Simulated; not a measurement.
# SiCs2Cl6C, a composed functional: a self-consistent calculation at fixed positions

Program: an electronic-structure code (development build), plane waves with its own PAW datasets. The cell is a crystal's, with a point defect. It was generated, and needn't be a real material.

## Input

Lengths are in Å, energies in eV and positions fractional. Keys for the starting density, mixing and convergence are left out.

```yaml
crystal:
  lattice:
    - [-0.069414, 5.202077, 5.184542]
    - [5.39349, -0.156126, 5.271254]
    - [5.220019, 5.115317, 0.017345]
  atoms:
    - { symbol: Si, position: [0.011452, 0.011561, 0.005152] }
    - { symbol: Cs, position: [0.265399, 0.254506, 0.240439] }
    - { symbol: Cs, position: [0.740942, 0.759873, 0.748546] }
    - { symbol: Cl, position: [0.788079, 0.191032, 0.1996] }
    - { symbol: Cl, position: [0.193269, 0.810311, 0.180756] }
    - { symbol: Cl, position: [0.163637, 0.82016, 0.801535] }
    - { symbol: Cl, position: [0.779783, 0.218159, 0.793945] }
    - { symbol: Cl, position: [0.1797, 0.205412, 0.83572] }
    - { symbol: Cl, position: [0.831539, 0.806349, 0.172809] }
    - { symbol: C, position: [0.428493, 0.523171, 0.537661] }
kpoints:
  mp_grid: { grid: [3, 3, 3], shift: [0.5, 0.0, 0.5] }
magnetization:
  spin_polarized: false
scf:
  occupations: { method: fermi_dirac }
  lower_state_search: "off"
hamiltonian:
  pseudopotentials: { kind: paw }
  xc: { exchange: { pbe: 0.22, slater: 0.78 }, correlation: pbe }
basis:
  ecutwfc: 420
```

## Result

- Free energy: -18056.5587 eV per cell, -1805.6559 eV per atom (its zero depends on the PAW datasets)
- Energy extrapolated to zero smearing: -18056.4046 eV per cell
- Valence electrons: 68
- k-points at the start of the run: 14
- Spin: not polarised

Electrons near each atom are the smooth valence density's integral over a sphere (radii in Å: Si 1.40, Cs 1.40, Cl 1.28, C 1.06). The spheres may overlap, only waves up to 11 Å⁻¹ are summed, and the values aren't ionic charges.

| Atom | Electrons |
|---|---|
| Si 1 | 5.78 |
| Cs 2 | 6.65 |
| Cs 3 | 6.65 |
| Cl 4 | 6.37 |
| Cl 5 | 6.47 |
| Cl 6 | 6.30 |
| Cl 7 | 6.20 |
| Cl 8 | 6.44 |
| Cl 9 | 6.40 |
| C 10 | 2.85 |

Long-wave Fourier components of the smooth valence density, as its integral over the cell times exp(-iG·r), in electrons:

| h k l | d, Å | Re | Im |
|---|---|---|---|
| 0 1 0 | 6.238 | 11.6 | -0.33 |
| 1 0 0 | 6.103 | 11.8 | -0.76 |
| 1 1 1 | 5.998 | 10.9 | -0.14 |
| 0 0 1 | 5.973 | 13.4 | 0.91 |
| 0 1 1 | 5.337 | 7.35 | -1.87 |
| 1 0 1 | 5.232 | 6.94 | -0.29 |
| 1 1 0 | 5.218 | 8.21 | 3.19 |
| 1 -1 0 | 3.825 | 7.68 | -0.81 |
| 1 2 1 | 3.767 | 7.77 | -0.91 |
| 0 1 -1 | 3.718 | 8.46 | 0.51 |
| 1 0 -1 | 3.696 | 9.23 | 0.18 |
| 2 1 1 | 3.672 | 7.02 | 2.43 |
| 1 1 2 | 3.654 | 7.15 | -3.62 |
| 0 2 1 | 3.269 | -5.57 | 1.23 |

This state isn't known to be the ground state.
